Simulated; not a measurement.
# Dy8O8, r2SCAN: a self-consistent calculation at fixed positions

Program: an electronic-structure code (development build), plane waves with its own PAW datasets. The cell is a known structure type with other elements put in, then strained and with its atoms displaced. It was generated, and needn't be a real material.

## Input

Lengths are in Å, energies in eV and positions fractional. Keys for the starting density, mixing and convergence are left out.

```yaml
crystal:
  lattice:
    - [6.994619, 0.024888, -0.06641]
    - [0.024708, 6.668485, 0.080883]
    - [-3.51998, 0.059762, 6.048558]
  atoms:
    - { symbol: Dy, position: [0.261978, 0.636831, 0.998209] }
    - { symbol: Dy, position: [0.786402, 0.127362, 0.511802] }
    - { symbol: Dy, position: [0.750558, 0.351725, 0.995465] }
    - { symbol: Dy, position: [0.255545, 0.899366, 0.51077] }
    - { symbol: Dy, position: [0.252737, 0.130148, 0.994597] }
    - { symbol: Dy, position: [0.73802, 0.625374, 0.48879] }
    - { symbol: Dy, position: [0.75323, 0.873843, 0.000323] }
    - { symbol: Dy, position: [0.263201, 0.370603, 0.493194] }
    - { symbol: O, position: [0.001372, 0.138214, 0.200414] }
    - { symbol: O, position: [0.012462, 0.643579, 0.289279] }
    - { symbol: O, position: [0.002274, 0.842264, 0.800601] }
    - { symbol: O, position: [0.996297, 0.351397, 0.708359] }
    - { symbol: O, position: [0.451098, 0.094264, 0.734725] }
    - { symbol: O, position: [0.559268, 0.592173, 0.783739] }
    - { symbol: O, position: [0.539826, 0.900652, 0.230844] }
    - { symbol: O, position: [0.461303, 0.395263, 0.261178] }
kpoints:
  mp_grid: { grid: [3, 3, 3], shift: [0.5, 0.0, 0.0] }
magnetization:
  spin_polarized: false
scf:
  occupations: { method: fermi_dirac }
  lower_state_search: standard
hamiltonian:
  pseudopotentials: { kind: paw }
  xc: r2scan
basis:
  ecutwfc: 500
```

## Result

- Free energy: -89479.7269 eV per cell, -5592.4829 eV per atom (its zero depends on the PAW datasets)
- Energy extrapolated to zero smearing: -89478.5334 eV per cell
- Valence electrons: 208
- k-points at the start of the run: 14
- Spin: not polarised

Electrons near each atom are the smooth valence density's integral over a sphere (radii in Å: Dy 1.40, O 0.95). The spheres may overlap, only waves up to 11 Å⁻¹ are summed, and the values aren't ionic charges.

| Atom | Electrons |
|---|---|
| Dy 1 | 18.03 |
| Dy 2 | 18.04 |
| Dy 3 | 18.11 |
| Dy 4 | 18.16 |
| Dy 5 | 17.90 |
| Dy 6 | 17.87 |
| Dy 7 | 17.89 |
| Dy 8 | 17.88 |
| O 9 | 5.70 |
| O 10 | 5.62 |
| O 11 | 5.69 |
| O 12 | 5.69 |
| O 13 | 5.75 |
| O 14 | 5.67 |
| O 15 | 5.64 |
| O 16 | 5.66 |

Long-wave Fourier components of the smooth valence density, as its integral over the cell times exp(-iG·r), in electrons:

| h k l | d, Å | Re | Im |
|---|---|---|---|
| 0 1 0 | 6.667 | 4.40 | -3.60 |
| 1 0 -1 | 6.082 | -1.91 | 0.67 |
| 0 0 1 | 6.013 | 1.67 | 1.60 |
| 1 0 0 | 6.011 | 0.41 | -0.42 |
| 0 1 1 | 4.520 | 4.73 | 5.60 |
| 1 1 0 | 4.506 | 0.87 | -4.74 |
| 1 -1 -1 | 4.506 | -8.13 | 4.83 |
| 1 1 -1 | 4.480 | -1.05 | 2.34 |
| 1 -1 0 | 4.424 | 7.76 | 0.81 |
| 0 1 -1 | 4.413 | 2.24 | 0.56 |
| 1 0 -2 | 3.498 | 1.53 | 0.99 |
| 2 0 -1 | 3.497 | 0.50 | -3.00 |
| 1 0 1 | 3.458 | -1.78 | 1.89 |
| 0 2 0 | 3.333 | -2.88 | -1.13 |

This state isn't known to be the ground state.
